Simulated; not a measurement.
# As2SrRu2, PBEsol: a self-consistent calculation at fixed positions

Program: an electronic-structure code (development build), plane waves with its own PAW datasets. The cell is a known structure type with other elements put in, at an estimated volume. It was generated, and needn't be a real material.

## Input

Lengths are in Å, energies in eV and positions fractional. Keys for the starting density, mixing and convergence are left out.

```yaml
crystal:
  lattice:
    - [0.0, 4.00767574, 0.0]
    - [4.00767574, 0.0, 0.0]
    - [2.00383838, 2.00383838, -6.13193458]
  atoms:
    - { symbol: As, position: [0.3525, 0.3525, 0.295] }
    - { symbol: As, position: [0.6475, 0.6475, 0.705] }
    - { symbol: Sr, position: [0.0, 0.0, 0.0] }
    - { symbol: Ru, position: [0.75, 0.25, 0.5], spin: 2, spin_axis: [0.40197, 0.17771, -0.89824] }
    - { symbol: Ru, position: [0.25, 0.75, 0.5], spin: 2, spin_axis: [-0.95313, 0.26916, 0.13817] }
kpoints:
  mp_grid: { grid: [5, 5, 3], shift: [0.5, 0.5, 0.0] }
magnetization:
  noncollinear: true
  spin_orbit: false
scf:
  occupations: { method: fermi_dirac }
hamiltonian:
  pseudopotentials: { kind: paw }
  xc: pbesol
basis:
  ecutwfc: 420
```

## Result

- Free energy: -24754.3724 eV per cell, -4950.8745 eV per atom (its zero depends on the PAW datasets)
- Energy extrapolated to zero smearing: -24754.3318 eV per cell
- Valence electrons: 72
- k-points at the start of the run: 24
- Spin: spinor wavefunctions, with every site's spin moment under 0.01 μB

Electrons near each atom are the smooth valence density's integral over a sphere (radii in Å: As 1.40, Sr 1.40, Ru 1.40). The spheres may overlap, only waves up to 11 Å⁻¹ are summed, and the values aren't ionic charges.

| Atom | Electrons |
|---|---|
| As 1 | 14.70 |
| As 2 | 14.70 |
| Sr 3 | 8.01 |
| Ru 4 | 15.57 |
| Ru 5 | 15.57 |

Long-wave Fourier components of the smooth valence density, as its integral over the cell times exp(-iG·r), in electrons:

| h k l | d, Å | Re | Im |
|---|---|---|---|
| 0 0 1 | 6.132 | -27.8 | 0.00 |
| 0 1 0 | 3.809 | -7.96 | 0.00 |
| 1 0 0 | 3.809 | -7.96 | 0.00 |
| 0 1 1 | 3.809 | -7.96 | 0.00 |
| 1 0 1 | 3.809 | -7.96 | 0.00 |
| 0 0 2 | 3.066 | 7.04 | 0.00 |
| 0 1 2 | 2.862 | 22.5 | 0.00 |
| 0 1 -1 | 2.862 | 22.5 | 0.00 |
| 1 0 2 | 2.862 | 22.5 | 0.00 |
| 1 0 -1 | 2.862 | 22.5 | 0.00 |
| 1 -1 0 | 2.834 | 5.37 | 0.00 |
| 1 1 1 | 2.834 | 5.37 | 0.00 |
| 1 1 0 | 2.572 | 15.3 | 0.00 |
| 1 1 2 | 2.572 | 15.3 | 0.00 |

This state isn't known to be the ground state.
